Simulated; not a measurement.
# Ba2Zn2S2O2, PBE: a self-consistent calculation at fixed positions

Program: an electronic-structure code (development build), plane waves with its own PAW datasets. The cell is a slab in vacuum. It was generated, and needn't be a real material.

## Input

Lengths are in Å, energies in eV and positions fractional. Keys for the starting density, mixing and convergence are left out.

```yaml
crystal:
  lattice:
    - [6.765736, 0.0, 0.0]
    - [-0.539618, 5.988521, 0.0]
    - [0.0, 0.0, 15.832856]
  atoms:
    - { symbol: Ba, position: [0.330403, 0.75297, 0.139905] }
    - { symbol: Ba, position: [0.930703, 0.242627, 0.205033] }
    - { symbol: Zn, position: [0.838867, 0.758323, 0.065907] }
    - { symbol: Zn, position: [0.238346, 0.251849, 0.025089] }
    - { symbol: S, position: [0.746029, 0.76407, 0.221782] }
    - { symbol: S, position: [0.470005, 0.253018, 0.133264] }
    - { symbol: O, position: [0.039599, 0.028968, 0.046989] }
    - { symbol: O, position: [0.028234, 0.51021, 0.059612] }
kpoints:
  mp_grid: { grid: [3, 3, 1], shift: [0.0, 0.0, 0.0] }
magnetization:
  spin_polarized: false
scf:
  occupations: { method: fermi_dirac }
  lower_state_search: "off"
hamiltonian:
  pseudopotentials: { kind: paw }
  xc: pbe
basis:
  ecutwfc: 420
```

## Result

- Free energy: -21480.3242 eV per cell, -2685.0405 eV per atom (its zero depends on the PAW datasets)
- Energy extrapolated to zero smearing: -21480.3212 eV per cell
- Valence electrons: 68
- k-points at the start of the run: 5
- Spin: not polarised

Electrons near each atom are the smooth valence density's integral over a sphere (radii in Å: Ba 1.40, Zn 1.40, S 1.32, O 0.95). The spheres may overlap, only waves up to 11 Å⁻¹ are summed, and the values aren't ionic charges.

| Atom | Electrons |
|---|---|
| Ba 1 | 7.36 |
| Ba 2 | 7.32 |
| Zn 3 | 11.12 |
| Zn 4 | 11.43 |
| S 5 | 5.23 |
| S 6 | 5.26 |
| O 7 | 5.58 |
| O 8 | 5.51 |

Long-wave Fourier components of the smooth valence density, as its integral over the cell times exp(-iG·r), in electrons:

| h k l | d, Å | Re | Im |
|---|---|---|---|
| 0 0 1 | 15.833 | 47.5 | -37.1 |
| 0 0 2 | 7.916 | 13.3 | -39.1 |
| 1 0 0 | 6.738 | 16.0 | -3.06 |
| 1 0 1 | 6.200 | 16.8 | -13.3 |
| 1 0 -1 | 6.200 | 9.40 | -1.77 |
| 0 1 0 | 5.989 | 1.17 | -0.64 |
| 0 1 1 | 5.601 | 2.98 | -2.05 |
| 0 1 -1 | 5.601 | -1.75 | -1.00 |
| 0 0 3 | 5.278 | 1.24 | -21.6 |
| 1 0 2 | 5.131 | 7.73 | -17.9 |
| 1 0 -2 | 5.131 | 11.1 | -4.97 |
| 0 1 2 | 4.776 | 3.71 | -3.14 |
| 0 1 -2 | 4.776 | -3.60 | -3.33 |
| 1 -1 0 | 4.690 | 16.5 | 0.65 |

This state isn't known to be the ground state.
